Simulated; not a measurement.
# C3H8, PBEsol: a self-consistent calculation at fixed positions

Program: an electronic-structure code (development build), plane waves with its own PAW datasets. The system is an isolated atom, molecule or cluster in a periodic box.

## Input

Lengths are in Å, energies in eV and positions fractional. Keys for the starting density, mixing and convergence are left out.

```yaml
crystal:
  lattice:
    - [13.232566, 0.0, 0.0]
    - [0.0, 11.369997, 0.0]
    - [0.0, 0.0, 11.584412]
  atoms:
    - { symbol: C, position: [0.417318351, 0.474007815, 0.541462483] }
    - { symbol: C, position: [0.492005728, 0.49600253, 0.456335156] }
    - { symbol: C, position: [0.600125564, 0.50451439, 0.496563597] }
    - { symbol: H, position: [0.348777484, 0.472334421, 0.50568789] }
    - { symbol: H, position: [0.428397616, 0.405912257, 0.601600772] }
    - { symbol: H, position: [0.421207632, 0.558806349, 0.601361089] }
    - { symbol: H, position: [0.491370563, 0.426623752, 0.398399228] }
    - { symbol: H, position: [0.486378754, 0.568547178, 0.403826727] }
    - { symbol: H, position: [0.613590706, 0.427267796, 0.566185596] }
    - { symbol: H, position: [0.604469361, 0.594087743, 0.548409086] }
    - { symbol: H, position: [0.651222516, 0.513038564, 0.432818684] }
kpoints:
  mp_grid: { grid: [1, 1, 1], shift: [0.0, 0.0, 0.0] }
magnetization:
  spin_polarized: false
scf:
  occupations: { method: gaussian, width: 0.0359 }
  lower_state_search: "off"
hamiltonian:
  pseudopotentials: { kind: paw }
  xc: pbesol
basis:
  ecutwfc: 420
```

## Result

- Free energy: -865.9000 eV per cell, -78.7182 eV per atom (its zero depends on the PAW datasets)
- Energy extrapolated to zero smearing: -865.9000 eV per cell
- Valence electrons: 20
- k-points at the start of the run: 1
- Spin: not polarised

Electrons near each atom are the smooth valence density's integral over a sphere (radii in Å: C 1.06, H 0.66). The spheres may overlap, only waves up to 11 Å⁻¹ are summed, and the values aren't ionic charges.

| Atom | Electrons |
|---|---|
| C 1 | 4.84 |
| C 2 | 4.98 |
| C 3 | 4.54 |
| H 4 | 1.00 |
| H 5 | 0.92 |
| H 6 | 0.77 |
| H 7 | 0.96 |
| H 8 | 0.96 |
| H 9 | 0.75 |
| H 10 | 0.77 |
| H 11 | 0.98 |

Long-wave Fourier components of the smooth valence density, as its integral over the cell times exp(-iG·r), in electrons:

| h k l | d, Å | Re | Im |
|---|---|---|---|
| 1 0 0 | 13.233 | -16.7 | 0.38 |
| 0 0 1 | 11.584 | -18.1 | 0.24 |
| 0 1 0 | 11.370 | -18.6 | -0.80 |
| 1 0 1 | 8.716 | 15.9 | -0.47 |
| 1 0 -1 | 8.716 | 14.3 | -0.51 |
| 1 1 0 | 8.624 | 14.9 | 0.34 |
| 1 -1 0 | 8.624 | 16.2 | -1.04 |
| 0 1 1 | 8.114 | 17.1 | 0.59 |
| 0 1 -1 | 8.114 | 16.6 | 0.82 |
| 1 1 1 | 6.918 | -14.4 | -0.35 |
| 1 1 -1 | 6.918 | -12.5 | 0.04 |
| 1 -1 1 | 6.918 | -15.3 | 1.03 |
| 1 -1 -1 | 6.918 | -14.1 | 1.06 |
| 2 0 0 | 6.616 | 9.11 | 0.00 |

This state isn't known to be the ground state.
